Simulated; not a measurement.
# Sr2Cu3S2O2, LDA +U: a self-consistent calculation at fixed positions

Program: an electronic-structure code (development build), plane waves with its own PAW datasets. The cell is strained, with displaced atoms. It was generated, and needn't be a real material.

## Input

Lengths are in Å, energies in eV and positions fractional. Keys for the starting density, mixing and convergence are left out.

```yaml
crystal:
  lattice:
    - [-0.000783, 3.93421, -0.000563]
    - [3.933476, -0.000783, 0.000693]
    - [1.964737, 1.968023, -9.140683]
  atoms:
    - { symbol: Sr, position: [0.576111, 0.591143, 0.814727] }
    - { symbol: Sr, position: [0.425568, 0.432239, 0.162082] }
    - { symbol: Cu, position: [0.014269, 0.978792, 0.011136], spin: 0.06 }
    - { symbol: S, position: [0.181723, 0.163529, 0.651641] }
    - { symbol: S, position: [0.814871, 0.830821, 0.343074] }
    - { symbol: Cu, position: [0.248033, 0.768271, 0.487009], spin: -0.06 }
    - { symbol: Cu, position: [0.765145, 0.266489, 0.480347], spin: 0.06 }
    - { symbol: O, position: [0.985145, 0.487065, 0.001533] }
    - { symbol: O, position: [0.492343, 0.000873, 0.007567] }
kpoints:
  mp_grid: { grid: [5, 5, 2], shift: [0.0, 0.0, 0.0] }
magnetization:
  spin_polarized: true
scf:
  occupations: { method: fermi_dirac, width: 0.034 }
  lower_state_search: "off"
hamiltonian:
  pseudopotentials: { kind: paw }
  xc: lda
  hubbard:
    projectors: all-electron-ortho-atomic
    sites: [{ species: Cu, l: d, u_eff: 1.87 }]
    double_counting: amf
basis:
  ecutwfc: 420
```

## Result

- Free energy: -29412.7920 eV per cell, -3268.0880 eV per atom (its zero depends on the PAW datasets)
- Valence electrons: 101
- Spin: collinear
- Total spin moment of the cell: about 0.1 μB

Electrons near each atom are the smooth valence density's integral over a sphere (radii in Å: Sr 1.40, Cu 1.40, S 1.32, O 0.95). The spheres may overlap, only waves up to 11 Å⁻¹ are summed, and the values aren't ionic charges. The spin moments are the program's own, from other spheres that don't overlap.

| Atom | Electrons | Spin moment, μB |
|---|---|---|
| Sr 1 | 8.10 | 0.00 |
| Sr 2 | 8.25 | 0.00 |
| Cu 3 | 19.14 | 0.05 |
| S 4 | 5.36 | 0.00 |
| S 5 | 5.43 | 0.00 |
| Cu 6 | 18.63 | 0.00 |
| Cu 7 | 18.64 | 0.00 |
| O 8 | 5.66 | 0.01 |
| O 9 | 5.68 | 0.01 |

Long-wave Fourier components of the smooth valence density, as its integral over the cell times exp(-iG·r), in electrons:

| h k l | d, Å | Re | Im |
|---|---|---|---|
| 0 0 1 | 9.141 | -4.50 | -4.89 |
| 0 0 2 | 4.570 | 49.2 | 2.60 |
| 1 0 1 | 3.846 | 8.74 | -2.68 |
| 1 0 0 | 3.846 | 9.85 | -1.22 |
| 0 1 0 | 3.846 | 9.15 | 2.46 |
| 0 1 1 | 3.845 | 8.24 | 0.54 |
| 1 0 2 | 3.306 | 10.3 | -2.82 |
| 0 1 -1 | 3.305 | 9.28 | 2.65 |
| 1 0 -1 | 3.305 | 6.69 | 0.07 |
| 0 1 2 | 3.304 | 11.6 | -0.94 |
| 0 0 3 | 3.047 | -8.54 | -14.5 |
| 1 -1 0 | 2.782 | -9.95 | -4.76 |
| 1 1 1 | 2.781 | -9.65 | 0.47 |
| 1 0 3 | 2.679 | 23.2 | -1.58 |

This state isn't known to be the ground state.
